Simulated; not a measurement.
# Se8La4Cu4, PBE: a self-consistent calculation at fixed positions

Program: an electronic-structure code (development build), plane waves with its own PAW datasets. The cell is strained, with displaced atoms. It was generated, and needn't be a real material.

## Input

Lengths are in Å, energies in eV and positions fractional. Keys for the starting density, mixing and convergence are left out.

```yaml
crystal:
  lattice:
    - [6.726657, 0.011035, 0.174426]
    - [0.012278, 8.019646, 0.200242]
    - [-0.754545, 0.1871, 6.970485]
  atoms:
    - { symbol: Se, position: [0.574894, 0.26007, 0.028372] }
    - { symbol: Se, position: [0.38545, 0.783977, 0.487217] }
    - { symbol: Se, position: [0.434091, 0.732324, 0.997826] }
    - { symbol: Se, position: [0.583767, 0.22342, 0.498695] }
    - { symbol: La, position: [0.32427, 0.045715, 0.210938] }
    - { symbol: La, position: [0.71668, 0.555704, 0.306522] }
    - { symbol: La, position: [0.68506, 0.971902, 0.799552] }
    - { symbol: La, position: [0.304679, 0.440863, 0.706103] }
    - { symbol: Se, position: [0.068314, 0.389737, 0.282514] }
    - { symbol: Se, position: [0.910758, 0.894068, 0.248489] }
    - { symbol: Se, position: [0.878526, 0.603795, 0.718044] }
    - { symbol: Se, position: [0.093284, 0.117705, 0.765034] }
    - { symbol: Cu, position: [0.077354, 0.648446, 0.04483] }
    - { symbol: Cu, position: [0.897086, 0.171505, 0.46717] }
    - { symbol: Cu, position: [0.922882, 0.352973, 0.954092] }
    - { symbol: Cu, position: [0.090031, 0.841764, 0.573069] }
kpoints:
  mp_grid: { grid: [3, 3, 3], shift: [0.0, 0.0, 0.5] }
magnetization:
  spin_polarized: false
scf:
  occupations: { method: fermi_dirac }
  lower_state_search: "off"
hamiltonian:
  pseudopotentials: { kind: paw }
  xc: pbe
basis:
  ecutwfc: 420
```

## Result

- Free energy: -95273.0702 eV per cell, -5954.5669 eV per atom (its zero depends on the PAW datasets)
- Energy extrapolated to zero smearing: -95273.0692 eV per cell
- Valence electrons: 248
- k-points at the start of the run: 14
- Spin: not polarised

Electrons near each atom are the smooth valence density's integral over a sphere (radii in Å: Se 1.40, La 1.40, Cu 1.40). The spheres may overlap, only waves up to 11 Å⁻¹ are summed, and the values aren't ionic charges.

| Atom | Electrons |
|---|---|
| Se 1 | 15.19 |
| Se 2 | 15.28 |
| Se 3 | 15.12 |
| Se 4 | 15.34 |
| La 5 | 8.24 |
| La 6 | 8.23 |
| La 7 | 8.18 |
| La 8 | 8.14 |
| Se 9 | 15.21 |
| Se 10 | 15.05 |
| Se 11 | 15.10 |
| Se 12 | 15.14 |
| Cu 13 | 18.36 |
| Cu 14 | 18.77 |
| Cu 15 | 18.48 |
| Cu 16 | 18.68 |

Long-wave Fourier components of the smooth valence density, as the integral over the cell of the density times exp(-iG·r), in electrons:

| h k l | d, Å | Re | Im |
|---|---|---|---|
| 0 1 0 | 8.011 | -0.07 | -3.32 |
| 0 0 1 | 6.981 | -4.42 | 0.61 |
| 1 0 0 | 6.706 | 47.2 | 3.87 |
| 0 1 1 | 5.404 | -30.8 | 2.51 |
| 1 1 0 | 5.163 | 22.0 | -3.96 |
| 0 1 -1 | 5.133 | -29.3 | 0.24 |
| 1 -1 0 | 5.122 | -38.2 | -3.55 |
| 1 0 -1 | 5.048 | -6.36 | -4.04 |
| 1 0 1 | 4.649 | -0.79 | 2.63 |
| 1 -1 -1 | 4.332 | -20.5 | -3.23 |
| 1 1 -1 | 4.211 | -34.7 | -1.33 |
| 1 1 1 | 4.093 | -18.6 | 2.18 |
| 0 2 0 | 4.006 | -44.3 | 0.21 |
| 1 -1 1 | 3.953 | -10.8 | 8.88 |

This state isn't known to be the ground state.
